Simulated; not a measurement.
# Cd2B4O8, PBE: a self-consistent calculation at fixed positions

Program: an electronic-structure code (development build), plane waves with its own PAW datasets. The cell is a slab in vacuum. It was generated, and needn't be a real material.

## Input

Lengths are in Å, energies in eV and positions fractional. Keys for the starting density, mixing and convergence are left out.

```yaml
crystal:
  lattice:
    - [5.8013, 0.0, 0.0]
    - [3.013361, -4.989765, 0.0]
    - [0.0, 0.0, 21.00318504]
  atoms:
    - { symbol: Cd, position: [0.062244, 0.090577, 0.44881075] }
    - { symbol: Cd, position: [0.408566, 0.457163, 0.51840781] }
    - { symbol: B, position: [0.914537, 0.913884, 0.59239935] }
    - { symbol: B, position: [0.440135, 0.905833, 0.59529948] }
    - { symbol: B, position: [0.943521, 0.452724, 0.59223481] }
    - { symbol: B, position: [0.709686, 0.779544, 0.47645348] }
    - { symbol: O, position: [0.66272, 0.582145, 0.54327951] }
    - { symbol: O, position: [0.460639, 0.917697, 0.41159686] }
    - { symbol: O, position: [0.610273, 0.044352, 0.54076247] }
    - { symbol: O, position: [0.106364, 0.119969, 0.553481] }
    - { symbol: O, position: [0.006765, 0.609607, 0.54057853] }
    - { symbol: O, position: [0.912353, 0.89884, 0.4314328] }
    - { symbol: O, position: [0.436842, 0.419984, 0.40470053] }
    - { symbol: O, position: [0.930934, 0.450675, 0.42351378] }
kpoints:
  mp_grid: { grid: [4, 4, 1], shift: [0.0, 0.0, 0.0] }
magnetization:
  spin_polarized: false
scf:
  occupations: { method: fermi_dirac }
  lower_state_search: "off"
hamiltonian:
  pseudopotentials: { kind: paw }
  xc: pbe
efield:
  axis: 3
  dipole_correction: true
basis:
  ecutwfc: 420
```

## Result

- Free energy: -21644.3727 eV per cell, -1546.0266 eV per atom (its zero depends on the PAW datasets)
- Energy extrapolated to zero smearing: -21644.1547 eV per cell
- Valence electrons: 100
- k-points at the start of the run: 10
- Spin: not polarised

Electrons near each atom are the smooth valence density's integral over a sphere (radii in Å: Cd 1.40, B 1.15, O 0.95). The spheres may overlap, only waves up to 11 Å⁻¹ are summed, and the values aren't ionic charges.

| Atom | Electrons |
|---|---|
| Cd 1 | 19.56 |
| Cd 2 | 18.96 |
| B 3 | 2.12 |
| B 4 | 2.12 |
| B 5 | 2.72 |
| B 6 | 2.32 |
| O 7 | 5.65 |
| O 8 | 5.34 |
| O 9 | 5.59 |
| O 10 | 5.50 |
| O 11 | 5.71 |
| O 12 | 5.56 |
| O 13 | 5.15 |
| O 14 | 5.42 |

Long-wave Fourier components of the smooth valence density, as its integral over the cell times exp(-iG·r), in electrons:

| h k l | d, Å | Re | Im |
|---|---|---|---|
| 0 0 1 | 21.003 | -92.2 | -4.82 |
| 0 0 2 | 10.502 | 71.3 | 8.01 |
| 0 0 3 | 7.001 | -43.7 | -8.17 |
| 0 0 4 | 5.251 | 16.7 | 4.59 |
| 1 1 0 | 5.064 | 8.49 | -3.20 |
| 0 1 0 | 4.990 | -0.79 | -7.35 |
| 1 0 0 | 4.966 | 4.62 | -6.43 |
| 1 1 1 | 4.923 | -11.8 | -0.41 |
| 1 1 -1 | 4.923 | -5.53 | 5.08 |
| 0 1 1 | 4.855 | -0.97 | 2.82 |
| 0 1 -1 | 4.855 | 3.92 | 11.6 |
| 1 0 1 | 4.833 | -5.92 | 3.11 |
| 1 0 -1 | 4.833 | -2.32 | 9.41 |
| 1 1 2 | 4.562 | 15.4 | 4.92 |

This state isn't known to be the ground state.
